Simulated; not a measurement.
# Sr2V2O6, a composed functional +U: a self-consistent calculation at fixed positions

Program: an electronic-structure code (development build), plane waves with its own PAW datasets. The cell is a known structure type with other elements put in, at an estimated volume. It was generated, and needn't be a real material.

## Input

Lengths are in Å, energies in eV and positions fractional. Keys for the starting density, mixing and convergence are left out.

```yaml
crystal:
  lattice:
    - [3.86877, 0.0, 0.0]
    - [0.0, 3.86877, 0.0]
    - [0.0, 0.0, 7.73754]
  atoms:
    - { symbol: Sr, position: [0.0, 0.0, 0.0], spin: 0.0 }
    - { symbol: Sr, position: [0.0, 0.0, 0.5], spin: 0.0 }
    - { symbol: V, position: [0.5, 0.5, 0.25], spin: 2.0 }
    - { symbol: V, position: [0.5, 0.5, 0.75], spin: 2.0 }
    - { symbol: O, position: [0.5, 0.5, 0.0], spin: 0.0 }
    - { symbol: O, position: [0.5, 0.5, 0.5], spin: 0.0 }
    - { symbol: O, position: [0.0, 0.5, 0.25], spin: 0.0 }
    - { symbol: O, position: [0.0, 0.5, 0.75], spin: 0.0 }
    - { symbol: O, position: [0.5, 0.0, 0.25], spin: 0.0 }
    - { symbol: O, position: [0.5, 0.0, 0.75], spin: 0.0 }
kpoints:
  mp_grid: { grid: [5, 5, 3], shift: [0.0, 0.0, 0.5] }
magnetization:
  spin_polarized: true
scf:
  occupations: { method: fermi_dirac }
hamiltonian:
  pseudopotentials: { kind: paw }
  xc: { exchange: r2scan, correlation: pbe }
  hubbard:
    projectors: all-electron-ortho-atomic
    sites: [{ species: V, l: d, u_eff: 1.52 }]
basis:
  ecutwfc: 500
```

## Result

- Free energy: -16366.8511 eV per cell, -1636.6851 eV per atom (its zero depends on the PAW datasets)
- Energy extrapolated to zero smearing: -16366.8248 eV per cell
- Valence electrons: 82
- k-points at the start of the run: 38 (the crystal's symmetry wasn't imposed)
- Spin: collinear
- Total spin moment of the cell: about 2.0 μB

Electrons near each atom are the smooth valence density's integral over a sphere (radii in Å: Sr 1.40, V 1.40, O 0.95). The spheres may overlap, only waves up to 11 Å⁻¹ are summed, and the values aren't ionic charges. The spin moments are the program's own, from other spheres that don't overlap.

| Atom | Electrons | Spin moment, μB |
|---|---|---|
| Sr 1 | 8.05 | 0.00 |
| Sr 2 | 8.05 | 0.00 |
| V 3 | 13.26 | 0.86 |
| V 4 | 13.26 | 0.86 |
| O 5 | 5.79 | -0.01 |
| O 6 | 5.79 | -0.01 |
| O 7 | 5.79 | -0.03 |
| O 8 | 5.79 | -0.03 |
| O 9 | 5.79 | -0.03 |
| O 10 | 5.79 | -0.03 |

Long-wave Fourier components of the smooth valence density, as its integral over the cell times exp(-iG·r), in electrons:

| h k l | d, Å | Re | Im |
|---|---|---|---|
| 0 0 2 | 3.869 | -17.1 | 0.00 |
| 0 1 0 | 3.869 | -17.3 | 0.00 |
| 1 0 0 | 3.869 | -17.3 | 0.00 |
| 0 1 2 | 2.736 | 14.8 | 0.00 |
| 0 1 -2 | 2.736 | 14.8 | 0.00 |
| 1 0 2 | 2.736 | 14.8 | 0.00 |
| 1 0 -2 | 2.736 | 14.8 | 0.00 |
| 1 1 0 | 2.736 | 14.9 | 0.00 |
| 1 -1 0 | 2.736 | 14.9 | 0.00 |
| 1 1 1 | 2.579 | 0.00 | -0.10 |
| 1 1 -1 | 2.579 | 0.00 | 0.10 |
| 1 -1 1 | 2.579 | 0.00 | 0.10 |
| 1 -1 -1 | 2.579 | 0.00 | -0.10 |
| 1 1 2 | 2.234 | 14.3 | 0.00 |

This state isn't known to be the ground state.
